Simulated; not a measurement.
# IrO6Lu2Sr, PBE: a self-consistent calculation at fixed positions

Program: an electronic-structure code (development build), plane waves with its own PAW datasets. The cell is a known structure type with other elements put in, then strained and with its atoms displaced. It was generated, and needn't be a real material.

## Input

Lengths are in Å, energies in eV and positions fractional. Keys for the starting density, mixing and convergence are left out.

```yaml
crystal:
  lattice:
    - [5.760837, 0.030502, 0.019299]
    - [2.865063, 4.970204, 0.051047]
    - [2.863134, 1.689868, 4.721266]
  atoms:
    - { symbol: Ir, position: [0.481066, 0.508263, 0.497422] }
    - { symbol: O, position: [0.728109, 0.721746, 0.282863] }
    - { symbol: O, position: [0.305034, 0.703073, 0.7246] }
    - { symbol: O, position: [0.722512, 0.273723, 0.701847] }
    - { symbol: O, position: [0.264518, 0.290083, 0.727483] }
    - { symbol: O, position: [0.27972, 0.733102, 0.27217] }
    - { symbol: O, position: [0.706405, 0.28962, 0.276583] }
    - { symbol: Lu, position: [0.221189, 0.265863, 0.253707] }
    - { symbol: Lu, position: [0.7367, 0.763862, 0.759351] }
    - { symbol: Sr, position: [0.00676, 0.023899, 0.97941] }
kpoints:
  mp_grid: { grid: [4, 4, 4], shift: [0.5, 0.5, 0.5] }
magnetization:
  spin_polarized: false
scf:
  occupations: { method: fermi_dirac }
  lower_state_search: "off"
hamiltonian:
  pseudopotentials: { kind: paw }
  xc: pbe
basis:
  ecutwfc: 420
```

## Result

- Free energy: -48347.9768 eV per cell, -4834.7977 eV per atom (its zero depends on the PAW datasets)
- Energy extrapolated to zero smearing: -48347.9206 eV per cell
- Valence electrons: 113
- k-points at the start of the run: 32
- Spin: not polarised

Electrons near each atom are the smooth valence density's integral over a sphere (radii in Å: Ir 1.40, O 0.95, Lu 1.40, Sr 1.40). The spheres may overlap, only waves up to 11 Å⁻¹ are summed, and the values aren't ionic charges.

| Atom | Electrons |
|---|---|
| Ir 1 | 18.95 |
| O 2 | 5.72 |
| O 3 | 5.85 |
| O 4 | 5.80 |
| O 5 | 5.86 |
| O 6 | 5.87 |
| O 7 | 5.80 |
| Lu 8 | 22.49 |
| Lu 9 | 22.49 |
| Sr 10 | 8.58 |

Long-wave Fourier components of the smooth valence density, as its integral over the cell times exp(-iG·r), in electrons:

| h k l | d, Å | Re | Im |
|---|---|---|---|
| 1 1 1 | 4.711 | -14.5 | -1.54 |
| 1 0 0 | 4.701 | -10.4 | -1.41 |
| 0 0 1 | 4.697 | -11.4 | 0.51 |
| 0 1 0 | 4.655 | -12.9 | -0.30 |
| 0 1 1 | 4.079 | -9.06 | 4.46 |
| 1 1 0 | 4.056 | -9.86 | -2.23 |
| 1 0 1 | 4.053 | -9.45 | -2.62 |
| 1 1 2 | 2.887 | 39.8 | -1.77 |
| 1 0 -1 | 2.884 | 39.1 | 4.97 |
| 2 1 1 | 2.881 | 38.8 | 5.14 |
| 1 2 1 | 2.868 | 39.2 | -2.90 |
| 1 -1 0 | 2.863 | 39.0 | 10.4 |
| 0 1 -1 | 2.853 | 39.1 | -2.48 |
| 0 1 2 | 2.464 | -4.28 | 0.54 |

This state isn't known to be the ground state.
